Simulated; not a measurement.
# Nb2S2C, a composed functional: a self-consistent calculation at fixed positions

Program: an electronic-structure code (development build), plane waves with its own PAW datasets. The cell matches entry 1532142 of the Crystallography Open Database, at 0.974 times its volume per atom.

## Input

Lengths are in Å, energies in eV and positions fractional. Keys for the starting density, mixing and convergence are left out.

```yaml
crystal:
  lattice:
    - [3.240166, 0.0, 0.0]
    - [-1.620083, 2.806069, 0.0]
    - [0.0, 0.0, 8.471611]
  atoms:
    - { symbol: Nb, position: [0.3333, 0.6667, 0.141], spin: 1.0 }
    - { symbol: Nb, position: [0.6667, 0.3333, 0.859], spin: -1.0 }
    - { symbol: S, position: [0.3333, 0.6667, 0.667] }
    - { symbol: S, position: [0.6667, 0.3333, 0.333] }
    - { symbol: C, position: [0.0, 0.0, 0.0] }
kpoints:
  mp_grid: { grid: [4, 4, 1], shift: [0, 0, 0] }
magnetization:
  spin_polarized: true
scf:
  occupations: { method: fermi_dirac, width: 0.0867 }
hamiltonian:
  pseudopotentials: { kind: paw }
  xc:
    exchange: pbe
    correlation: pbe
    exx: { coeff: 0.244, omega: 0.17 }
basis:
  ecutwfc: 420
```

## Result

The hybrid ran on the mesh above. Its free energy and density were then corrected to a 6×6×2 mesh, by adding the change that a PBE run showed between the two meshes.

- Free energy: -11169.4268 eV per cell, -2233.8854 eV per atom (its zero depends on the PAW datasets)
- Valence electrons: 42
- k-points at the start of the run: 7
- Spin: collinear
- Total spin moment of the cell: about 0.3 μB

Electrons near each atom are the smooth valence density's integral over a sphere (radii in Å: Nb 1.40, S 1.32, C 1.06). The spheres may overlap, only waves up to 11 Å⁻¹ are summed, and the values aren't ionic charges. The spin moments are the program's own, from other spheres that don't overlap.

| Atom | Electrons | Spin moment, μB |
|---|---|---|
| Nb 1 | 11.60 | 0.05 |
| Nb 2 | 11.60 | 0.05 |
| S 3 | 5.45 | 0.02 |
| S 4 | 5.45 | 0.02 |
| C 5 | 4.04 | 0.00 |

Long-wave Fourier components of the smooth valence density, as its integral over the cell times exp(-iG·r), in electrons:

| h k l | d, Å | Re | Im |
|---|---|---|---|
| 0 0 1 | 8.472 | 13.2 | 0.00 |
| 0 0 2 | 4.236 | -4.50 | 0.00 |
| 0 0 3 | 2.824 | -4.10 | 0.00 |
| 0 1 0 | 2.806 | -6.32 | 0.00 |
| 1 0 0 | 2.806 | -6.32 | 0.00 |
| 1 -1 0 | 2.806 | -6.34 | 0.00 |
| 0 1 1 | 2.664 | 4.07 | 0.00 |
| 0 1 -1 | 2.664 | -5.23 | 0.00 |
| 1 0 1 | 2.664 | -5.23 | 0.00 |
| 1 0 -1 | 2.664 | 4.07 | 0.00 |
| 1 -1 1 | 2.664 | 4.06 | 0.00 |
| 1 -1 -1 | 2.664 | -5.23 | 0.00 |
| 0 1 2 | 2.339 | 13.7 | 0.00 |
| 0 1 -2 | 2.339 | -6.92 | 0.00 |

This state isn't known to be the ground state.
